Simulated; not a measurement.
# OsCaBa2O6, PBE +U: a self-consistent calculation at fixed positions

Program: an electronic-structure code (development build), plane waves with its own PAW datasets. The cell is a known structure type with other elements put in, at an estimated volume. It was generated, and needn't be a real material.

## Input

Lengths are in Å, energies in eV and positions fractional. Keys for the starting density, mixing and convergence are left out.

```yaml
crystal:
  lattice:
    - [0.0, 4.17899005, 4.17899005]
    - [4.17899005, 0.0, 4.17899005]
    - [4.17899005, 4.17899005, 0.0]
  atoms:
    - { symbol: Os, position: [0.0, 0.0, 0.0], spin: 2.0 }
    - { symbol: Ca, position: [0.5, 0.5, 0.5] }
    - { symbol: Ba, position: [0.25, 0.25, 0.25] }
    - { symbol: Ba, position: [0.75, 0.75, 0.75] }
    - { symbol: O, position: [0.772793184, 0.227206816, 0.227206816] }
    - { symbol: O, position: [0.227206816, 0.772793184, 0.772793184] }
    - { symbol: O, position: [0.227206816, 0.772793184, 0.227206816] }
    - { symbol: O, position: [0.772793184, 0.227206816, 0.772793184] }
    - { symbol: O, position: [0.227206816, 0.227206816, 0.772793184] }
    - { symbol: O, position: [0.772793184, 0.772793184, 0.227206816] }
kpoints:
  mp_grid: { grid: [4, 4, 4], shift: [0.0, 0.0, 0.0] }
magnetization:
  spin_polarized: true
scf:
  occupations: { method: fermi_dirac, width: 0.0351 }
hamiltonian:
  pseudopotentials: { kind: paw }
  xc: pbe
  hubbard:
    projectors: all-electron-ortho-atomic
    sites: [{ species: Os, l: d, u_eff: 3.13 }]
basis:
  ecutwfc: 420
```

## Result

- Free energy: -28509.7686 eV per cell, -2850.9769 eV per atom (its zero depends on the PAW datasets)
- Energy extrapolated to zero smearing: -28509.7574 eV per cell
- Valence electrons: 82
- k-points at the start of the run: 8
- Spin: collinear
- Total spin moment of the cell: about 2.0 μB

Electrons near each atom are the smooth valence density's integral over a sphere (radii in Å: Os 1.40, Ca 1.40, Ba 1.40, O 0.95). The spheres may overlap, only waves up to 11 Å⁻¹ are summed, and the values aren't ionic charges. The spin moments are the program's own, from other spheres that don't overlap.

| Atom | Electrons | Spin moment, μB |
|---|---|---|
| Os 1 | 16.05 | 0.92 |
| Ca 2 | 8.80 | 0.01 |
| Ba 3 | 7.36 | 0.01 |
| Ba 4 | 7.36 | 0.01 |
| O 5 | 5.73 | 0.05 |
| O 6 | 5.73 | 0.05 |
| O 7 | 5.73 | 0.05 |
| O 8 | 5.73 | 0.05 |
| O 9 | 5.73 | 0.05 |
| O 10 | 5.73 | 0.05 |

Eigenvalues of the Hubbard occupation matrices (spin up; spin down):

- Os 1 5d: 0.48 0.48 0.86 0.86 0.86; 0.41 0.41 0.41 0.45 0.45

Long-wave Fourier components of the smooth valence density, as its integral over the cell times exp(-iG·r), in electrons:

| h k l | d, Å | Re | Im |
|---|---|---|---|
| 0 0 1 | 4.825 | 9.30 | 0.00 |
| 0 1 0 | 4.825 | 9.30 | 0.00 |
| 1 0 0 | 4.825 | 9.30 | 0.00 |
| 1 1 1 | 4.825 | 9.30 | 0.00 |
| 0 1 1 | 4.179 | 18.5 | 0.00 |
| 1 0 1 | 4.179 | 18.5 | 0.00 |
| 1 1 0 | 4.179 | 18.5 | 0.00 |
| 1 2 1 | 2.955 | 12.7 | 0.00 |
| 2 1 1 | 2.955 | 12.7 | 0.00 |
| 0 1 -1 | 2.955 | 12.7 | 0.00 |
| 1 0 -1 | 2.955 | 12.7 | 0.00 |
| 1 1 2 | 2.955 | 12.7 | 0.00 |
| 1 -1 0 | 2.955 | 12.7 | 0.00 |
| 0 1 2 | 2.520 | 1.37 | 0.00 |

This state isn't known to be the ground state.
